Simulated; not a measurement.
# Na, B3LYP: a self-consistent calculation at fixed positions

Program: an electronic-structure code (development build), plane waves with its own PAW datasets. The system is an isolated atom, molecule or cluster in a periodic box.

## Input

Lengths are in Å, energies in eV and positions fractional. Keys for the starting density, mixing and convergence are left out.

```yaml
crystal:
  lattice:
    - [8.069582, 0.0, 0.0]
    - [0.0, 8.069582, 0.0]
    - [0.0, 0.0, 8.069582]
  atoms:
    - { symbol: Na, position: [0.5, 0.5, 0.5], spin: 1.0 }
kpoints:
  mp_grid: { grid: [1, 1, 1], shift: [0, 0, 0] }
magnetization:
  spin_polarized: true
scf:
  occupations: { method: fermi_dirac }
hamiltonian:
  pseudopotentials: { kind: paw }
  xc: b3lyp
basis:
  ecutwfc: 420
```

## Result

- Free energy: -1489.0196 eV per cell, -1489.0196 eV per atom (its zero depends on the PAW datasets)
- Valence electrons: 9
- k-points at the start of the run: 1
- Spin: collinear
- Total spin moment of the cell: about 1.0 μB

Electrons near each atom are the smooth valence density's integral over a sphere (radii in Å: Na 1.40). The spheres may overlap, only waves up to 11 Å⁻¹ are summed, and the values aren't ionic charges. The spin moments are the program's own, from other spheres that don't overlap.

| Atom | Electrons | Spin moment, μB |
|---|---|---|
| Na 1 | 8.16 | 0.90 |

Long-wave Fourier components of the smooth valence density, as its integral over the cell times exp(-iG·r), in electrons:

| h k l | d, Å | Re | Im |
|---|---|---|---|
| 0 0 1 | 8.070 | -8.34 | 0.00 |
| 0 1 0 | 8.070 | -8.34 | 0.00 |
| 1 0 0 | 8.070 | -8.34 | 0.00 |
| 0 1 1 | 5.706 | 7.91 | 0.00 |
| 0 1 -1 | 5.706 | 7.91 | 0.00 |
| 1 0 1 | 5.706 | 7.91 | 0.00 |
| 1 0 -1 | 5.706 | 7.91 | 0.00 |
| 1 1 0 | 5.706 | 7.91 | 0.00 |
| 1 -1 0 | 5.706 | 7.91 | 0.00 |
| 1 1 1 | 4.659 | -7.58 | 0.00 |
| 1 1 -1 | 4.659 | -7.58 | 0.00 |
| 1 -1 1 | 4.659 | -7.58 | 0.00 |
| 1 -1 -1 | 4.659 | -7.58 | 0.00 |
| 0 0 2 | 4.035 | 7.33 | 0.00 |

This state isn't known to be the ground state.
